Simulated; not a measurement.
# CaF6Pd, r2SCAN +U: a self-consistent calculation at fixed positions

Program: an electronic-structure code (development build), plane waves with its own PAW datasets. The cell is strained, with displaced atoms. It was generated, and needn't be a real material.

## Input

Lengths are in Å, energies in eV and positions fractional. Keys for the starting density, mixing and convergence are left out.

```yaml
crystal:
  lattice:
    - [2.494406, 4.312079, -0.037145]
    - [-2.570474, 4.355996, -0.03511]
    - [-2.547025, 1.427544, 4.681355]
  atoms:
    - { symbol: Ca, position: [0.502902, 0.034866, 0.475491] }
    - { symbol: F, position: [0.300479, 0.824175, 0.80301] }
    - { symbol: F, position: [0.915596, 0.437174, 0.81226] }
    - { symbol: F, position: [0.658837, 0.096026, 0.791255] }
    - { symbol: F, position: [0.762591, 0.165419, 0.200299] }
    - { symbol: F, position: [0.066322, 0.548565, 0.20407] }
    - { symbol: F, position: [0.346412, 0.894374, 0.210238] }
    - { symbol: Pd, position: [0.977895, 0.034454, 0.969161] }
kpoints:
  mp_grid: { grid: [4, 5, 4], shift: [0.0, 0.0, 0.5] }
magnetization:
  spin_polarized: true
scf:
  occupations: { method: fermi_dirac }
hamiltonian:
  pseudopotentials: { kind: paw }
  xc: r2scan
  hubbard:
    projectors: all-electron-ortho-atomic
    sites: [{ species: Pd, l: d, u_eff: 0.55 }]
basis:
  ecutwfc: 500
```

## Result

- Free energy: -13665.3997 eV per cell, -1708.1750 eV per atom (its zero depends on the PAW datasets)
- Energy extrapolated to zero smearing: -13665.3997 eV per cell
- Valence electrons: 70
- k-points at the start of the run: 40
- Spin: collinear, with every site's spin moment under 0.01 μB

Electrons near each atom are the smooth valence density's integral over a sphere (radii in Å: Ca 1.40, F 0.96, Pd 1.40). The spheres may overlap, only waves up to 11 Å⁻¹ are summed, and the values aren't ionic charges.

| Atom | Electrons |
|---|---|
| Ca 1 | 8.79 |
| F 2 | 6.74 |
| F 3 | 6.93 |
| F 4 | 6.97 |
| F 5 | 6.81 |
| F 6 | 6.75 |
| F 7 | 6.80 |
| Pd 8 | 19.63 |

Eigenvalues of the Hubbard occupation matrices (spin up; spin down):

- Pd 8 4d: 0.46 0.47 0.97 0.98 0.98; 0.46 0.47 0.97 0.98 0.98

Long-wave Fourier components of the smooth valence density, as its integral over the cell times exp(-iG·r), in electrons:

| h k l | d, Å | Re | Im |
|---|---|---|---|
| 0 0 1 | 4.692 | 18.4 | 1.25 |
| 0 1 1 | 4.196 | 8.01 | 0.26 |
| 1 1 0 | 4.161 | 8.96 | -1.96 |
| 1 0 0 | 4.136 | 9.20 | 2.92 |
| 0 1 0 | 3.747 | 23.2 | -4.17 |
| 1 0 -1 | 3.709 | 24.4 | 1.25 |
| 1 1 1 | 3.663 | 22.8 | -0.51 |
| 1 1 -1 | 2.754 | 12.7 | -5.68 |
| 0 1 2 | 2.740 | 11.5 | 1.51 |
| 1 0 1 | 2.721 | 12.9 | 2.36 |
| 1 -1 -1 | 2.532 | 4.85 | 2.89 |
| 1 2 1 | 2.528 | -0.03 | -3.18 |
| 2 1 0 | 2.491 | -2.81 | 1.31 |
| 0 1 -1 | 2.381 | 3.88 | -2.33 |

This state isn't known to be the ground state.
